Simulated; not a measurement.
# BeRbK3As2, r2SCAN: a self-consistent calculation at fixed positions

Program: an electronic-structure code (development build), plane waves with its own PAW datasets. The cell is a crystal's, with a point defect. It was generated, and needn't be a real material.

## Input

Lengths are in Å, energies in eV and positions fractional. Keys for the starting density, mixing and convergence are left out.

```yaml
crystal:
  lattice:
    - [2.97928, 5.258091, 0.023608]
    - [-2.965949, 5.250394, -0.074251]
    - [0.143705, -3.547089, 8.783565]
  atoms:
    - { symbol: Be, position: [0.011329, 0.016292, 0.998929] }
    - { symbol: Rb, position: [0.289387, 0.441935, 0.127164] }
    - { symbol: K, position: [0.614928, 0.673845, 0.895559] }
    - { symbol: As, position: [0.063854, 0.098463, 0.238546] }
    - { symbol: As, position: [0.910603, 0.960511, 0.750267] }
    - { symbol: K, position: [0.260077, 0.16751, 0.655844] }
    - { symbol: K, position: [0.770569, 0.798352, 0.394583] }
kpoints:
  mp_grid: { grid: [4, 4, 2], shift: [0.5, 0.5, 0.5] }
magnetization:
  spin_polarized: false
scf:
  occupations: { method: fermi_dirac, width: 0.0636 }
  lower_state_search: "off"
hamiltonian:
  pseudopotentials: { kind: paw }
  xc: r2scan
basis:
  ecutwfc: 500
```

## Result

- Free energy: -17731.2366 eV per cell, -2533.0338 eV per atom (its zero depends on the PAW datasets)
- Energy extrapolated to zero smearing: -17731.2366 eV per cell
- Valence electrons: 68
- k-points at the start of the run: 16
- Spin: not polarised

Electrons near each atom are the smooth valence density's integral over a sphere (radii in Å: Be 1.31, Rb 1.40, K 1.40, As 1.40). The spheres may overlap, only waves up to 11 Å⁻¹ are summed, and the values aren't ionic charges.

| Atom | Electrons |
|---|---|
| Be 1 | 1.86 |
| Rb 2 | 7.47 |
| K 3 | 7.81 |
| As 4 | 14.06 |
| As 5 | 14.04 |
| K 6 | 7.81 |
| K 7 | 7.82 |

Long-wave Fourier components of the smooth valence density, as its integral over the cell times exp(-iG·r), in electrons:

| h k l | d, Å | Re | Im |
|---|---|---|---|
| 0 0 1 | 8.763 | 3.83 | 1.05 |
| 1 1 -1 | 5.162 | 16.1 | -2.92 |
| 1 0 0 | 5.105 | 18.2 | 0.03 |
| 0 1 0 | 5.037 | 20.9 | -0.10 |
| 0 1 -1 | 4.865 | -1.08 | -5.17 |
| 1 1 0 | 4.862 | 2.17 | -2.30 |
| 1 0 -1 | 4.779 | 5.68 | 1.13 |
| 0 0 2 | 4.381 | -23.3 | -1.16 |
| 1 1 -2 | 4.124 | -18.3 | 3.27 |
| 1 0 1 | 4.117 | -12.0 | -5.92 |
| 0 1 1 | 3.996 | -13.9 | 5.97 |
| 0 1 -2 | 3.749 | -2.65 | 8.46 |
| 1 1 1 | 3.698 | -0.27 | -1.87 |
| 1 0 -2 | 3.646 | 0.52 | 6.41 |

This state isn't known to be the ground state.
